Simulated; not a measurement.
# Eu2Sn2Ga2, PBE: a self-consistent calculation at fixed positions

Program: an electronic-structure code (development build), plane waves with its own PAW datasets. The cell is a known structure type with other elements put in, then strained and with its atoms displaced. It was generated, and needn't be a real material.

## Input

Lengths are in Å, energies in eV and positions fractional. Keys for the starting density, mixing and convergence are left out.

```yaml
crystal:
  lattice:
    - [4.230424, -0.009935, -0.002425]
    - [-0.009935, 4.221939, 0.010387]
    - [-0.004956, 0.021231, 8.643577]
  atoms:
    - { symbol: Eu, position: [0.20456, 0.235889, 0.6888] }
    - { symbol: Eu, position: [0.788007, 0.748579, 0.333586] }
    - { symbol: Sn, position: [0.290144, 0.256393, 0.060282] }
    - { symbol: Sn, position: [0.733972, 0.748673, 0.948958] }
    - { symbol: Ga, position: [0.245866, 0.305679, 0.343838] }
    - { symbol: Ga, position: [0.714117, 0.765741, 0.674283] }
kpoints:
  mp_grid: { grid: [4, 4, 2], shift: [0.5, 0.5, 0.5] }
magnetization:
  spin_polarized: false
scf:
  occupations: { method: fermi_dirac }
  lower_state_search: "off"
hamiltonian:
  pseudopotentials: { kind: paw }
  xc: pbe
basis:
  ecutwfc: 420
```

## Result

- Free energy: -37135.3416 eV per cell, -6189.2236 eV per atom (its zero depends on the PAW datasets)
- Energy extrapolated to zero smearing: -37134.5003 eV per cell
- Valence electrons: 88
- k-points at the start of the run: 16
- Spin: not polarised

Electrons near each atom are the smooth valence density's integral over a sphere (radii in Å: Eu 1.40, Sn 1.40, Ga 1.40). The spheres may overlap, only waves up to 11 Å⁻¹ are summed, and the values aren't ionic charges.

| Atom | Electrons |
|---|---|
| Eu 1 | 14.76 |
| Eu 2 | 14.77 |
| Sn 3 | 12.31 |
| Sn 4 | 12.35 |
| Ga 5 | 12.25 |
| Ga 6 | 12.30 |

Long-wave Fourier components of the smooth valence density, as its integral over the cell times exp(-iG·r), in electrons:

| h k l | d, Å | Re | Im |
|---|---|---|---|
| 0 0 1 | 8.643 | -1.94 | 0.98 |
| 0 0 2 | 4.322 | -9.37 | 2.39 |
| 1 0 0 | 4.230 | 0.66 | 0.16 |
| 0 1 0 | 4.222 | -2.14 | 0.66 |
| 1 0 -1 | 3.801 | -0.92 | 1.11 |
| 0 1 1 | 3.801 | -2.37 | 4.41 |
| 1 0 1 | 3.798 | -8.84 | -0.95 |
| 0 1 -1 | 3.786 | 3.83 | -5.59 |
| 0 1 2 | 3.027 | -10.4 | -3.44 |
| 1 0 -2 | 3.025 | 5.02 | -1.82 |
| 1 0 2 | 3.021 | -13.3 | 3.98 |
| 0 1 -2 | 3.013 | 9.97 | 4.86 |
| 1 -1 0 | 2.995 | 51.8 | 4.84 |
| 1 1 0 | 2.981 | -51.5 | 1.90 |

This state isn't known to be the ground state.
